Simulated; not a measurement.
# Hg2Br2Se2, r2SCAN: a self-consistent calculation at fixed positions

Program: an electronic-structure code (development build), plane waves with its own PAW datasets. The cell is a known structure type with other elements put in, at an estimated volume. It was generated, and needn't be a real material.

## Input

Lengths are in Å, energies in eV and positions fractional. Keys for the starting density, mixing and convergence are left out.

```yaml
crystal:
  lattice:
    - [6.414664, 0.0, 0.0]
    - [0.0, 4.396568, 0.0]
    - [-0.208399, 0.0, 8.976051]
  atoms:
    - { symbol: Hg, position: [0.049, 0.25, 0.202] }
    - { symbol: Hg, position: [0.951, 0.75, 0.798] }
    - { symbol: Br, position: [0.737, 0.25, 0.027] }
    - { symbol: Br, position: [0.263, 0.75, 0.973] }
    - { symbol: Se, position: [0.351, 0.25, 0.364] }
    - { symbol: Se, position: [0.649, 0.75, 0.636] }
kpoints:
  mp_grid: { grid: [3, 4, 2], shift: [0.5, 0.0, 0.0] }
magnetization:
  spin_polarized: false
scf:
  occupations: { method: fermi_dirac }
  lower_state_search: "off"
hamiltonian:
  pseudopotentials: { kind: paw }
  xc: r2scan
basis:
  ecutwfc: 500
```

## Result

- Free energy: -44196.8919 eV per cell, -7366.1486 eV per atom (its zero depends on the PAW datasets)
- Energy extrapolated to zero smearing: -44196.7596 eV per cell
- Valence electrons: 86
- k-points at the start of the run: 12
- Spin: not polarised

Electrons near each atom are the smooth valence density's integral over a sphere (radii in Å: Hg 1.40, Br 1.40, Se 1.40). The spheres may overlap, only waves up to 11 Å⁻¹ are summed, and the values aren't ionic charges.

| Atom | Electrons |
|---|---|
| Hg 1 | 18.57 |
| Hg 2 | 18.57 |
| Br 3 | 6.05 |
| Br 4 | 6.05 |
| Se 5 | 14.77 |
| Se 6 | 14.77 |

Long-wave Fourier components of the smooth valence density, as its integral over the cell times exp(-iG·r), in electrons:

| h k l | d, Å | Re | Im |
|---|---|---|---|
| 0 0 1 | 8.976 | 3.71 | 0.00 |
| 1 0 0 | 6.413 | 15.5 | 0.00 |
| 1 0 -1 | 5.276 | 44.3 | 0.00 |
| 1 0 1 | 5.162 | -5.39 | 0.00 |
| 0 0 2 | 4.488 | -20.8 | 0.00 |
| 0 1 1 | 3.948 | -48.8 | 0.00 |
| 0 1 -1 | 3.948 | 48.8 | 0.00 |
| 1 0 -2 | 3.718 | -38.3 | 0.00 |
| 1 0 2 | 3.638 | -3.84 | 0.00 |
| 1 1 0 | 3.626 | -20.5 | 0.00 |
| 1 -1 0 | 3.626 | 20.5 | 0.00 |
| 1 1 -1 | 3.378 | 30.9 | 0.00 |
| 1 -1 -1 | 3.378 | -30.9 | 0.00 |
| 1 1 1 | 3.347 | 2.21 | 0.00 |

This state isn't known to be the ground state.
